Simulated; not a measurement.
# ZrNi3B2, PBE: a self-consistent calculation at fixed positions

Program: an electronic-structure code (development build), plane waves with its own PAW datasets. The cell is a known structure type with other elements put in, then strained and with its atoms displaced. It was generated, and needn't be a real material.

## Input

Lengths are in Å, energies in eV and positions fractional. Keys for the starting density, mixing and convergence are left out.

```yaml
crystal:
  lattice:
    - [2.414416, 4.309739, 0.026118]
    - [-2.350384, 4.27277, -0.00284]
    - [0.01812, 0.008409, 3.059906]
  atoms:
    - { symbol: Zr, position: [0.979977, 0.006422, 0.994348] }
    - { symbol: Ni, position: [0.485621, 0.514068, 0.494895] }
    - { symbol: Ni, position: [0.516241, 0.021253, 0.49093] }
    - { symbol: Ni, position: [0.986459, 0.520285, 0.475195] }
    - { symbol: B, position: [0.34326, 0.325172, 0.038669] }
    - { symbol: B, position: [0.670765, 0.648838, 0.973268] }
kpoints:
  mp_grid: { grid: [4, 4, 6], shift: [0.0, 0.0, 0.5] }
magnetization:
  spin_polarized: false
scf:
  occupations: { method: fermi_dirac }
  lower_state_search: "off"
hamiltonian:
  pseudopotentials: { kind: paw }
  xc: pbe
basis:
  ecutwfc: 420
```

## Result

- Free energy: -22017.1230 eV per cell, -3669.5205 eV per atom (its zero depends on the PAW datasets)
- Energy extrapolated to zero smearing: -22017.0479 eV per cell
- Valence electrons: 72
- k-points at the start of the run: 48
- Spin: not polarised

Electrons near each atom are the smooth valence density's integral over a sphere (radii in Å: Zr 1.40, Ni 1.38, B 1.15). The spheres may overlap, only waves up to 11 Å⁻¹ are summed, and the values aren't ionic charges.

| Atom | Electrons |
|---|---|
| Zr 1 | 10.10 |
| Ni 2 | 18.47 |
| Ni 3 | 18.53 |
| Ni 4 | 18.48 |
| B 5 | 3.17 |
| B 6 | 3.05 |

Long-wave Fourier components of the smooth valence density, as its integral over the cell times exp(-iG·r), in electrons:

| h k l | d, Å | Re | Im |
|---|---|---|---|
| 1 1 0 | 4.291 | -8.75 | 4.98 |
| 1 0 0 | 4.192 | -9.37 | 2.63 |
| 0 1 0 | 4.139 | -9.39 | 0.76 |
| 0 0 1 | 3.060 | -32.3 | -3.29 |
| 1 1 1 | 2.498 | 16.1 | -0.64 |
| 1 0 1 | 2.487 | 15.7 | -1.14 |
| 1 1 -1 | 2.485 | 14.8 | -5.48 |
| 0 1 -1 | 2.470 | 15.7 | -3.01 |
| 2 1 0 | 2.469 | -6.53 | -4.74 |
| 1 0 -1 | 2.456 | 15.9 | 0.05 |
| 0 1 1 | 2.451 | 15.3 | 0.51 |
| 1 2 0 | 2.436 | -5.17 | 3.86 |
| 1 -1 0 | 2.382 | -5.92 | -0.33 |
| 2 2 0 | 2.145 | 34.7 | -5.34 |

This state isn't known to be the ground state.
